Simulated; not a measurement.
# I5PbCs2Sn, r2SCAN: a self-consistent calculation at fixed positions

Program: an electronic-structure code (development build), plane waves with its own PAW datasets. The cell is a crystal's, with a point defect. It was generated, and needn't be a real material.

## Input

Lengths are in Å, energies in eV and positions fractional. Keys for the starting density, mixing and convergence are left out.

```yaml
crystal:
  lattice:
    - [0.0266, 5.730006, 5.80626]
    - [5.81585, -0.007897, 5.840757]
    - [5.748737, 5.697388, 0.059217]
  atoms:
    - { symbol: I, position: [0.732808, 0.298319, 0.23598] }
    - { symbol: I, position: [0.198276, 0.789046, 0.283767] }
    - { symbol: I, position: [0.263832, 0.745331, 0.765433] }
    - { symbol: I, position: [0.739545, 0.260951, 0.795674] }
    - { symbol: I, position: [0.229367, 0.221903, 0.819308] }
    - { symbol: Pb, position: [0.750758, 0.767349, 0.218422] }
    - { symbol: Cs, position: [0.290259, 0.265604, 0.267763] }
    - { symbol: Cs, position: [0.681872, 0.789781, 0.766526] }
    - { symbol: Sn, position: [0.97603, 0.022153, 0.010296] }
kpoints:
  mp_grid: { grid: [3, 3, 3], shift: [0.0, 0.0, 0.5] }
magnetization:
  spin_polarized: false
scf:
  occupations: { method: fermi_dirac }
  lower_state_search: "off"
hamiltonian:
  pseudopotentials: { kind: paw }
  xc: r2scan
basis:
  ecutwfc: 500
```

## Result

- Free energy: -66977.5609 eV per cell, -7441.9512 eV per atom (its zero depends on the PAW datasets)
- Energy extrapolated to zero smearing: -66977.5049 eV per cell
- Valence electrons: 131
- k-points at the start of the run: 14
- Spin: not polarised

Electrons near each atom are the smooth valence density's integral over a sphere (radii in Å: I 1.40, Pb 1.40, Cs 1.40, Sn 1.40). The spheres may overlap, only waves up to 11 Å⁻¹ are summed, and the values aren't ionic charges.

| Atom | Electrons |
|---|---|
| I 1 | 15.14 |
| I 2 | 15.15 |
| I 3 | 15.11 |
| I 4 | 15.20 |
| I 5 | 15.18 |
| Pb 6 | 11.93 |
| Cs 7 | 6.68 |
| Cs 8 | 6.69 |
| Sn 9 | 12.38 |

Long-wave Fourier components of the smooth valence density, as its integral over the cell times exp(-iG·r), in electrons:

| h k l | d, Å | Re | Im |
|---|---|---|---|
| 0 1 0 | 6.693 | 14.7 | -4.49 |
| 1 1 1 | 6.680 | 15.8 | -5.11 |
| 1 0 0 | 6.640 | 10.3 | -0.92 |
| 0 0 1 | 6.590 | 24.6 | 0.81 |
| 1 1 0 | 5.793 | 32.2 | -4.40 |
| 0 1 1 | 5.768 | 22.5 | -8.90 |
| 1 0 1 | 5.718 | 24.6 | 0.80 |
| 1 2 1 | 4.121 | -4.21 | -8.03 |
| 2 1 1 | 4.078 | -4.36 | -3.20 |
| 1 -1 0 | 4.075 | -7.07 | -6.54 |
| 0 1 -1 | 4.061 | -0.80 | -11.1 |
| 1 0 -1 | 4.055 | -4.11 | 9.50 |
| 1 1 2 | 4.046 | -8.66 | 6.59 |
| 2 2 1 | 3.505 | 4.76 | 3.42 |

This state isn't known to be the ground state.
